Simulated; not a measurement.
# Rh4C8Ce4, r2SCAN: a self-consistent calculation at fixed positions

Program: an electronic-structure code (development build), plane waves with its own PAW datasets. The cell is disordered. It was generated, and needn't be a real material.

## Input

Lengths are in Å, energies in eV and positions fractional. Keys for the starting density, mixing and convergence are left out.

```yaml
crystal:
  lattice:
    - [6.732473, 0.88183, -1.023721]
    - [1.042627, 6.250292, 0.549605]
    - [0.875487, 0.306753, 6.34925]
  atoms:
    - { symbol: Rh, position: [0.434465, 0.391495, 0.689347] }
    - { symbol: Rh, position: [0.639806, 0.536275, 0.963161] }
    - { symbol: Rh, position: [0.758377, 0.333427, 0.471499] }
    - { symbol: Rh, position: [0.512714, 0.203852, 0.083183] }
    - { symbol: C, position: [0.095861, 0.801972, 0.301174] }
    - { symbol: C, position: [0.695391, 0.796858, 0.624854] }
    - { symbol: C, position: [0.253107, 0.518315, 0.389457] }
    - { symbol: C, position: [0.548474, 0.106933, 0.513623] }
    - { symbol: C, position: [0.158122, 0.523152, 0.128363] }
    - { symbol: C, position: [0.125553, 0.205886, 0.398268] }
    - { symbol: C, position: [0.965838, 0.90591, 0.527154] }
    - { symbol: C, position: [0.995617, 0.100384, 0.206547] }
    - { symbol: Ce, position: [0.874929, 0.87583, 0.951264] }
    - { symbol: Ce, position: [0.030721, 0.364802, 0.826443] }
    - { symbol: Ce, position: [0.321446, 0.898876, 0.750605] }
    - { symbol: Ce, position: [0.47969, 0.779195, 0.295514] }
kpoints:
  mp_grid: { grid: [3, 3, 3], shift: [0.5, 0.0, 0.5] }
magnetization:
  spin_polarized: false
scf:
  occupations: { method: fermi_dirac }
  lower_state_search: standard
hamiltonian:
  pseudopotentials: { kind: paw }
  xc: r2scan
basis:
  ecutwfc: 500
```

## Result

- Free energy: -54013.7864 eV per cell, -3375.8617 eV per atom (its zero depends on the PAW datasets)
- Energy extrapolated to zero smearing: -54013.4635 eV per cell
- Valence electrons: 148
- k-points at the start of the run: 14
- Spin: not polarised

Electrons near each atom are the smooth valence density's integral over a sphere (radii in Å: Rh 1.40, C 1.06, Ce 1.40). The spheres may overlap, only waves up to 11 Å⁻¹ are summed, and the values aren't ionic charges.

| Atom | Electrons |
|---|---|
| Rh 1 | 16.31 |
| Rh 2 | 16.32 |
| Rh 3 | 16.05 |
| Rh 4 | 16.13 |
| C 5 | 3.62 |
| C 6 | 3.42 |
| C 7 | 3.48 |
| C 8 | 3.37 |
| C 9 | 3.39 |
| C 10 | 3.27 |
| C 11 | 3.29 |
| C 12 | 3.43 |
| Ce 13 | 9.40 |
| Ce 14 | 9.37 |
| Ce 15 | 9.39 |
| Ce 16 | 9.42 |

Long-wave Fourier components of the smooth valence density, as its integral over the cell times exp(-iG·r), in electrons:

| h k l | d, Å | Re | Im |
|---|---|---|---|
| 1 0 0 | 6.595 | -26.2 | 11.6 |
| 0 0 1 | 6.330 | 5.32 | 8.61 |
| 0 1 0 | 6.035 | -15.5 | -17.6 |
| 1 1 0 | 5.238 | 16.5 | 1.26 |
| 0 1 1 | 4.774 | 0.21 | -4.16 |
| 1 0 -1 | 4.692 | -7.66 | 7.11 |
| 1 0 1 | 4.451 | -3.51 | 0.29 |
| 1 1 1 | 4.249 | -9.93 | 3.54 |
| 0 1 -1 | 4.051 | -3.93 | 15.3 |
| 1 -1 0 | 3.939 | 6.17 | -15.1 |
| 1 1 -1 | 3.851 | -10.6 | 6.59 |
| 1 -1 -1 | 3.573 | 9.21 | -22.7 |
| 2 1 0 | 3.307 | 7.43 | 2.27 |
| 2 0 0 | 3.297 | 14.6 | -3.73 |

This state isn't known to be the ground state.
